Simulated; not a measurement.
# SbTbPd, RPBE: a self-consistent calculation at fixed positions

Program: an electronic-structure code (development build), plane waves with its own PAW datasets. The cell is a known structure type with other elements put in, at an estimated volume. It was generated, and needn't be a real material.

## Input

Lengths are in Å, energies in eV and positions fractional. Keys for the starting density, mixing and convergence are left out.

```yaml
crystal:
  lattice:
    - [0.0, 3.24718582, 3.24718582]
    - [3.24718582, 0.0, 3.24718582]
    - [3.24718582, 3.24718582, 0.0]
  atoms:
    - { symbol: Sb, position: [0.5, 0.5, 0.5] }
    - { symbol: Tb, position: [0.0, 0.0, 0.0] }
    - { symbol: Pd, position: [0.25, 0.25, 0.25] }
kpoints:
  mp_grid: { grid: [5, 5, 5], shift: [0.0, 0.0, 0.0] }
magnetization:
  spin_polarized: false
scf:
  occupations: { method: fermi_dirac }
  lower_state_search: "off"
hamiltonian:
  pseudopotentials: { kind: paw }
  xc: rpbe
basis:
  ecutwfc: 420
```

## Result

- Free energy: -23426.2101 eV per cell, -7808.7367 eV per atom (its zero depends on the PAW datasets)
- Energy extrapolated to zero smearing: -23425.7942 eV per cell
- Valence electrons: 52
- k-points at the start of the run: 10
- Spin: not polarised

Electrons near each atom are the smooth valence density's integral over a sphere (radii in Å: Sb 1.40, Tb 1.40, Pd 1.40). The spheres may overlap, only waves up to 11 Å⁻¹ are summed, and the values aren't ionic charges.

| Atom | Electrons |
|---|---|
| Sb 1 | 13.23 |
| Tb 2 | 16.96 |
| Pd 3 | 17.53 |

Long-wave Fourier components of the smooth valence density, as the integral over the cell of the density times exp(-iG·r), in electrons:

| h k l | d, Å | Re | Im |
|---|---|---|---|
| 0 0 1 | 3.749 | 3.03 | -13.6 |
| 0 1 0 | 3.749 | 3.03 | -13.6 |
| 1 0 0 | 3.749 | 3.03 | -13.6 |
| 1 1 1 | 3.749 | 3.03 | 13.6 |
| 0 1 1 | 3.247 | 9.42 | 0.00 |
| 1 0 1 | 3.247 | 9.42 | 0.00 |
| 1 1 0 | 3.247 | 9.42 | 0.00 |
| 1 2 1 | 2.296 | 24.8 | 0.00 |
| 2 1 1 | 2.296 | 24.8 | 0.00 |
| 0 1 -1 | 2.296 | 24.8 | 0.00 |
| 1 0 -1 | 2.296 | 24.8 | 0.00 |
| 1 1 2 | 2.296 | 24.8 | 0.00 |
| 1 -1 0 | 2.296 | 24.8 | 0.00 |
| 0 1 2 | 1.958 | 1.83 | 7.08 |

This state isn't known to be the ground state. Spin polarisation was switched off, and a magnetic state may lie much lower.
